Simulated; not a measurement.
# OsHf, a composed functional: a self-consistent calculation at fixed positions

Program: an electronic-structure code (development build), plane waves with its own PAW datasets. The cell matches entry 1523505 of the Crystallography Open Database, at 1.049 times its volume per atom.

## Input

Lengths are in Å, energies in eV and positions fractional. Keys for the starting density, mixing and convergence are left out.

```yaml
crystal:
  lattice:
    - [3.291397, 0.0, 0.0]
    - [0.0, 3.291397, 0.0]
    - [0.0, 0.0, 3.291397]
  atoms:
    - { symbol: Os, position: [0.5, 0.5, 0.5] }
    - { symbol: Hf, position: [0.0, 0.0, 0.0] }
kpoints:
  mp_grid: { grid: [4, 4, 4], shift: [0, 0, 0] }
magnetization:
  spin_polarized: false
scf:
  occupations: { method: fermi_dirac }
hamiltonian:
  pseudopotentials: { kind: paw }
  xc: { exchange: pbe, correlation: pbe, exx: { coeff: 0.284 } }
basis:
  ecutwfc: 420
```

## Result

The hybrid ran on the mesh above. Its free energy and density were then corrected to a 6×6×6 mesh, by adding the change that a PBE run showed between the two meshes.

- Free energy: -27103.7768 eV per cell, -13551.8884 eV per atom (its zero depends on the PAW datasets)
- Valence electrons: 42
- k-points at the start of the run: 10
- Spin: not polarised

Electrons near each atom are the smooth valence density's integral over a sphere (radii in Å: Os 1.40, Hf 1.40). The spheres may overlap, only waves up to 11 Å⁻¹ are summed, and the values aren't ionic charges.

| Atom | Electrons |
|---|---|
| Os 1 | 14.83 |
| Hf 2 | 24.04 |

Long-wave Fourier components of the smooth valence density, as its integral over the cell times exp(-iG·r), in electrons:

| h k l | d, Å | Re | Im |
|---|---|---|---|
| 0 0 1 | 3.291 | 8.45 | 0.00 |
| 0 1 0 | 3.291 | 8.45 | 0.00 |
| 1 0 0 | 3.291 | 8.45 | 0.00 |
| 0 1 1 | 2.327 | 20.7 | 0.00 |
| 0 1 -1 | 2.327 | 20.7 | 0.00 |
| 1 0 1 | 2.327 | 20.7 | 0.00 |
| 1 0 -1 | 2.327 | 20.7 | 0.00 |
| 1 1 0 | 2.327 | 20.7 | 0.00 |
| 1 -1 0 | 2.327 | 20.7 | 0.00 |
| 1 1 1 | 1.900 | 6.88 | 0.00 |
| 1 1 -1 | 1.900 | 6.88 | 0.00 |
| 1 -1 1 | 1.900 | 6.88 | 0.00 |
| 1 -1 -1 | 1.900 | 6.88 | 0.00 |
| 0 0 2 | 1.646 | 12.5 | 0.00 |

This state isn't known to be the ground state.
